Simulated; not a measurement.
# NaLi5Sn4, PBE: a self-consistent calculation at fixed positions

Program: an electronic-structure code (development build), plane waves with its own PAW datasets. The cell is disordered. It was generated, and needn't be a real material.

## Input

Lengths are in Å, energies in eV and positions fractional. Keys for the starting density, mixing and convergence are left out.

```yaml
crystal:
  lattice:
    - [6.984725, -0.449056, 1.590106]
    - [-1.071791, 5.754235, 0.729374]
    - [1.286108, 0.228166, 5.928689]
  atoms:
    - { symbol: Na, position: [0.793605, 0.010114, 0.211039] }
    - { symbol: Li, position: [0.97538, 0.63402, 0.722949] }
    - { symbol: Li, position: [0.358199, 0.553501, 0.406816] }
    - { symbol: Sn, position: [0.619413, 0.837772, 0.859717] }
    - { symbol: Sn, position: [0.838508, 0.519914, 0.367907] }
    - { symbol: Li, position: [0.045169, 0.12738, 0.654337] }
    - { symbol: Sn, position: [0.444232, 0.137614, 0.637918] }
    - { symbol: Li, position: [0.222949, 0.931111, 0.242958] }
    - { symbol: Sn, position: [0.192277, 0.443072, 0.956302] }
    - { symbol: Li, position: [0.552402, 0.342401, 0.97928] }
kpoints:
  mp_grid: { grid: [3, 3, 4], shift: [0.5, 0.5, 0.0] }
magnetization:
  spin_polarized: false
scf:
  occupations: { method: fermi_dirac }
  lower_state_search: "off"
hamiltonian:
  pseudopotentials: { kind: paw }
  xc: pbe
basis:
  ecutwfc: 420
```

## Result

- Free energy: -26608.0627 eV per cell, -2660.8063 eV per atom (its zero depends on the PAW datasets)
- Energy extrapolated to zero smearing: -26608.0068 eV per cell
- Valence electrons: 80
- k-points at the start of the run: 19
- Spin: not polarised

Electrons near each atom are the smooth valence density's integral over a sphere (radii in Å: Na 1.40, Li 1.40, Sn 1.40). The spheres may overlap, only waves up to 11 Å⁻¹ are summed, and the values aren't ionic charges.

| Atom | Electrons |
|---|---|
| Na 1 | 8.36 |
| Li 2 | 2.67 |
| Li 3 | 2.53 |
| Sn 4 | 12.26 |
| Sn 5 | 12.24 |
| Li 6 | 2.62 |
| Sn 7 | 12.27 |
| Li 8 | 2.53 |
| Sn 9 | 12.25 |
| Li 10 | 2.65 |

Long-wave Fourier components of the smooth valence density, as its integral over the cell times exp(-iG·r), in electrons:

| h k l | d, Å | Re | Im |
|---|---|---|---|
| 1 0 0 | 6.235 | -5.94 | 6.97 |
| 0 1 0 | 5.607 | -2.25 | -2.17 |
| 1 0 1 | 5.496 | 10.5 | -21.0 |
| 0 0 1 | 5.356 | 3.83 | 5.60 |
| 1 -1 0 | 4.939 | -3.26 | 5.99 |
| 0 1 1 | 4.424 | 0.44 | 10.6 |
| 1 -1 1 | 3.954 | 3.09 | 26.8 |
| 1 1 1 | 3.896 | -5.81 | -5.86 |
| 1 1 0 | 3.674 | -23.7 | 8.83 |
| 0 1 -1 | 3.487 | -2.93 | -0.79 |
| 2 0 1 | 3.475 | 5.80 | -4.28 |
| 1 -1 -1 | 3.376 | 7.20 | 22.2 |
| 1 0 -1 | 3.370 | -10.0 | 8.67 |
| 2 -1 1 | 3.209 | -8.49 | 4.28 |

This state isn't known to be the ground state.
